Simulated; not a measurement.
# Ba3BSb2, r2SCAN: a self-consistent calculation at fixed positions

Program: an electronic-structure code (development build), plane waves with its own PAW datasets. The cell is a crystal's, with a point defect. It was generated, and needn't be a real material.

## Input

Lengths are in Å, energies in eV and positions fractional. Keys for the starting density, mixing and convergence are left out.

```yaml
crystal:
  lattice:
    - [-0.009485, 4.972639, -0.024311]
    - [5.013224, -0.009485, -0.229848]
    - [2.905001, 2.524217, -9.26107]
  atoms:
    - { symbol: Ba, position: [0.691971, 0.692098, 0.6533] }
    - { symbol: B, position: [0.500223, 0.475826, 0.003943] }
    - { symbol: Sb, position: [0.122417, 0.124433, 0.728859] }
    - { symbol: Sb, position: [0.869653, 0.848767, 0.285504] }
    - { symbol: Ba, position: [0.493925, 0.006715, 0.988547] }
    - { symbol: Ba, position: [0.009983, 0.510302, 0.997033] }
kpoints:
  mp_grid: { grid: [4, 4, 2], shift: [0.0, 0.5, 0.0] }
magnetization:
  spin_polarized: false
scf:
  occupations: { method: fermi_dirac }
  lower_state_search: "off"
hamiltonian:
  pseudopotentials: { kind: paw }
  xc: r2scan
basis:
  ecutwfc: 500
```

## Result

- Free energy: -31046.6949 eV per cell, -5174.4491 eV per atom (its zero depends on the PAW datasets)
- Energy extrapolated to zero smearing: -31046.5987 eV per cell
- Valence electrons: 63
- k-points at the start of the run: 16
- Spin: not polarised

Electrons near each atom are the smooth valence density's integral over a sphere (radii in Å: Ba 1.40, B 1.15, Sb 1.40). The spheres may overlap, only waves up to 11 Å⁻¹ are summed, and the values aren't ionic charges.

| Atom | Electrons |
|---|---|
| Ba 1 | 7.36 |
| B 2 | 2.66 |
| Sb 3 | 13.21 |
| Sb 4 | 12.99 |
| Ba 5 | 7.57 |
| Ba 6 | 7.55 |

Long-wave Fourier components of the smooth valence density, as its integral over the cell times exp(-iG·r), in electrons:

| h k l | d, Å | Re | Im |
|---|---|---|---|
| 0 0 1 | 9.106 | 10.2 | 8.04 |
| 0 1 1 | 4.934 | 9.45 | -4.26 |
| 1 0 1 | 4.809 | 8.00 | -6.14 |
| 1 0 0 | 4.785 | 12.2 | 5.40 |
| 0 1 0 | 4.713 | 10.9 | 6.61 |
| 0 0 2 | 4.553 | -9.91 | -2.48 |
| 0 1 2 | 4.041 | -16.0 | 0.70 |
| 1 0 2 | 3.865 | -16.3 | 0.40 |
| 1 0 -1 | 3.828 | -14.7 | -2.77 |
| 0 1 -1 | 3.699 | -15.0 | -3.95 |
| 1 -1 0 | 3.533 | 17.6 | -1.83 |
| 1 1 1 | 3.517 | 17.4 | 0.67 |
| 1 1 2 | 3.361 | -13.1 | 3.72 |
| 1 -1 -1 | 3.358 | -10.9 | -3.56 |

This state isn't known to be the ground state.
